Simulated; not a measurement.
# Li2SnPd, a composed functional: a self-consistent calculation at fixed positions

Program: an electronic-structure code (development build), plane waves with its own PAW datasets. The cell is a known structure type with other elements put in, at an estimated volume. It was generated, and needn't be a real material.

## Input

Lengths are in Å, energies in eV and positions fractional. Keys for the starting density, mixing and convergence are left out.

```yaml
crystal:
  lattice:
    - [0.0, 3.191598, 3.191598]
    - [3.191598, 0.0, 3.191598]
    - [3.191598, 3.191598, 0.0]
  atoms:
    - { symbol: Li, position: [0.25, 0.25, 0.25], spin: 0.0 }
    - { symbol: Li, position: [0.5, 0.5, 0.5], spin: 0.0 }
    - { symbol: Sn, position: [0.0, 0.0, 0.0], spin: 0.0 }
    - { symbol: Pd, position: [0.75, 0.75, 0.75], spin: 1.0 }
kpoints:
  mp_grid: { grid: [5, 5, 5], shift: [0, 0, 0] }
magnetization:
  spin_polarized: true
scf:
  occupations: { method: fermi_dirac, width: 0.027 }
hamiltonian:
  pseudopotentials: { kind: paw }
  xc:
    exchange: pbe
    correlation: pbe
    exx: { coeff: 0.318, omega: 0.117 }
basis:
  ecutwfc: 420
```

## Result

- Free energy: -13417.5521 eV per cell, -3354.3880 eV per atom (its zero depends on the PAW datasets)
- Energy extrapolated to zero smearing: -13417.5500 eV per cell
- Valence electrons: 38
- k-points at the start of the run: 10
- Spin: collinear, with every site's spin moment under 0.01 μB

Electrons near each atom are the smooth valence density's integral over a sphere (radii in Å: Li 1.40, Sn 1.40, Pd 1.40). The spheres may overlap, only waves up to 11 Å⁻¹ are summed, and the values aren't ionic charges.

| Atom | Electrons |
|---|---|
| Li 1 | 2.82 |
| Li 2 | 2.78 |
| Sn 3 | 12.30 |
| Pd 4 | 17.37 |

Long-wave Fourier components of the smooth valence density, as the integral over the cell of the density times exp(-iG·r), in electrons:

| h k l | d, Å | Re | Im |
|---|---|---|---|
| 0 0 1 | 3.685 | 7.43 | 11.4 |
| 0 1 0 | 3.685 | 7.43 | 11.4 |
| 1 0 0 | 3.685 | 7.43 | 11.4 |
| 1 1 1 | 3.685 | 7.43 | -11.4 |
| 0 1 1 | 3.192 | -3.68 | 0.00 |
| 1 0 1 | 3.192 | -3.68 | 0.00 |
| 1 1 0 | 3.192 | -3.68 | 0.00 |
| 0 1 -1 | 2.257 | 17.9 | 0.00 |
| 1 0 -1 | 2.257 | 17.9 | 0.00 |
| 1 1 2 | 2.257 | 17.9 | 0.00 |
| 1 2 1 | 2.257 | 17.9 | 0.00 |
| 1 -1 0 | 2.257 | 17.9 | 0.00 |
| 2 1 1 | 2.257 | 17.9 | 0.00 |
| 0 1 2 | 1.925 | 3.49 | -5.50 |

This state isn't known to be the ground state.
